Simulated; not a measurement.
# O2LiV, r2SCANh: a self-consistent calculation at fixed positions

Program: an electronic-structure code (development build), plane waves with its own PAW datasets. The cell is a known structure type with other elements put in, at an estimated volume. It was generated, and needn't be a real material.

## Input

Lengths are in Å, energies in eV and positions fractional. Keys for the starting density, mixing and convergence are left out.

```yaml
crystal:
  lattice:
    - [2.90649, 0.0, 0.0]
    - [-1.453245, 2.517095, 0.0]
    - [0.0, -1.67806, 4.819474]
  atoms:
    - { symbol: O, position: [0.2416, 0.4832, 0.7248] }
    - { symbol: O, position: [0.7584, 0.5168, 0.2752] }
    - { symbol: Li, position: [0.0, 0.0, 0.0] }
    - { symbol: V, position: [0.5, 0.0, 0.5], spin: 2.0 }
kpoints:
  mp_grid: { grid: [7, 7, 4], shift: [0, 0, 0] }
magnetization:
  spin_polarized: true
scf:
  occupations: { method: fermi_dirac }
hamiltonian:
  pseudopotentials: { kind: paw }
  xc: r2scanh
basis:
  ecutwfc: 500
```

## Result

- Free energy: -4263.4195 eV per cell, -1065.8549 eV per atom (its zero depends on the PAW datasets)
- Energy extrapolated to zero smearing: -4263.4195 eV per cell
- Valence electrons: 28
- k-points at the start of the run: 60
- Spin: collinear
- Total spin moment of the cell: about 2.0 μB

Electrons near each atom are the smooth valence density's integral over a sphere (radii in Å: O 0.95, Li 1.40, V 1.40). The spheres may overlap, only waves up to 11 Å⁻¹ are summed, and the values aren't ionic charges. The spin moments are the program's own, from other spheres that don't overlap.

| Atom | Electrons | Spin moment, μB |
|---|---|---|
| O 1 | 5.83 | 0.04 |
| O 2 | 5.83 | 0.04 |
| Li 3 | 3.29 | 0.00 |
| V 4 | 13.05 | 1.53 |

Long-wave Fourier components of the smooth valence density, as its integral over the cell times exp(-iG·r), in electrons:

| h k l | d, Å | Re | Im |
|---|---|---|---|
| 0 0 1 | 4.819 | -9.92 | 0.00 |
| 0 1 -1 | 2.480 | -4.99 | 0.00 |
| 1 0 0 | 2.480 | -4.99 | 0.00 |
| 1 -1 0 | 2.480 | -4.99 | 0.00 |
| 0 0 2 | 2.410 | 1.43 | 0.00 |
| 0 1 0 | 2.377 | 1.00 | 0.00 |
| 1 0 -1 | 2.377 | 1.00 | 0.00 |
| 1 -1 1 | 2.377 | 1.00 | 0.00 |
| 0 1 -2 | 2.066 | 13.7 | 0.00 |
| 1 0 1 | 2.066 | 13.7 | 0.00 |
| 1 -1 -1 | 2.066 | 13.7 | 0.00 |
| 0 1 1 | 1.899 | -2.52 | 0.00 |
| 1 0 -2 | 1.899 | -2.52 | 0.00 |
| 1 -1 2 | 1.899 | -2.52 | 0.00 |

This state isn't known to be the ground state. A hybrid can settle in a wrong state on a partly filled d or f shell, so these values are doubtful.
